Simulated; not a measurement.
# SiNa2P4K4B, a composed functional: a self-consistent calculation at fixed positions

Program: an electronic-structure code (development build), plane waves with its own PAW datasets. The cell is a crystal's, with a point defect. It was generated, and needn't be a real material.

## Input

Lengths are in Å, energies in eV and positions fractional. Keys for the starting density, mixing and convergence are left out.

```yaml
crystal:
  lattice:
    - [0.059795, 5.138575, -0.01201]
    - [6.554523, -2.494223, 0.126592]
    - [-0.236082, 2.593421, -10.806625]
  atoms:
    - { symbol: Si, position: [0.509115, 0.997003, 0.013096] }
    - { symbol: Na, position: [0.337977, 0.478467, 0.872373] }
    - { symbol: Na, position: [0.689339, 0.549445, 0.150081] }
    - { symbol: P, position: [0.499551, 0.325965, 0.384994] }
    - { symbol: P, position: [0.535707, 0.666208, 0.620044] }
    - { symbol: K, position: [0.042402, 0.871793, 0.83036] }
    - { symbol: K, position: [0.99858, 0.167833, 0.170667] }
    - { symbol: B, position: [0.530755, 0.527828, 0.491908] }
    - { symbol: P, position: [0.315013, 0.733659, 0.088464] }
    - { symbol: P, position: [0.610299, 0.213138, 0.929935] }
    - { symbol: K, position: [0.233688, 0.768466, 0.38962] }
    - { symbol: K, position: [0.81309, 0.235287, 0.59553] }
kpoints:
  mp_grid: { grid: [4, 3, 2], shift: [0.0, 0.5, 0.5] }
magnetization:
  spin_polarized: false
scf:
  occupations: { method: gaussian, width: 0.1565 }
  lower_state_search: "off"
hamiltonian:
  pseudopotentials: { kind: paw }
  xc: { exchange: { rpw86: 0.73, b88: 0.27 }, correlation: lda }
basis:
  ecutwfc: 420
```

## Result

- Free energy: -13250.8043 eV per cell, -1104.2337 eV per atom (its zero depends on the PAW datasets)
- Energy extrapolated to zero smearing: -13250.7755 eV per cell
- Valence electrons: 81
- k-points at the start of the run: 12
- Spin: not polarised

Electrons near each atom are the smooth valence density's integral over a sphere (radii in Å: Si 1.40, Na 1.40, P 1.39, K 1.40, B 1.15). The spheres may overlap, only waves up to 11 Å⁻¹ are summed, and the values aren't ionic charges.

| Atom | Electrons |
|---|---|
| Si 1 | 4.49 |
| Na 2 | 8.27 |
| Na 3 | 8.26 |
| P 4 | 4.79 |
| P 5 | 4.91 |
| K 6 | 7.83 |
| K 7 | 7.84 |
| B 8 | 3.41 |
| P 9 | 4.77 |
| P 10 | 5.02 |
| K 11 | 7.82 |
| K 12 | 7.81 |

Long-wave Fourier components of the smooth valence density, as its integral over the cell times exp(-iG·r), in electrons:

| h k l | d, Å | Re | Im |
|---|---|---|---|
| 0 0 1 | 10.794 | 7.77 | -2.28 |
| 0 1 0 | 6.578 | -8.35 | 0.72 |
| 0 1 -1 | 5.728 | 1.40 | -1.67 |
| 0 1 1 | 5.513 | 1.75 | 2.19 |
| 0 0 2 | 5.397 | 3.55 | 0.03 |
| 1 0 0 | 4.718 | -6.04 | -1.26 |
| 1 0 1 | 4.697 | 1.58 | -2.62 |
| 1 -1 1 | 4.657 | 3.23 | 0.79 |
| 1 -1 0 | 4.618 | 1.66 | 0.89 |
| 0 1 -2 | 4.263 | 5.55 | -2.71 |
| 0 1 2 | 4.087 | -7.68 | -0.51 |
| 1 0 -1 | 4.027 | -1.20 | -2.46 |
| 1 -1 2 | 4.001 | -0.48 | 1.48 |
| 1 0 2 | 3.987 | 11.5 | -3.20 |

This state isn't known to be the ground state.
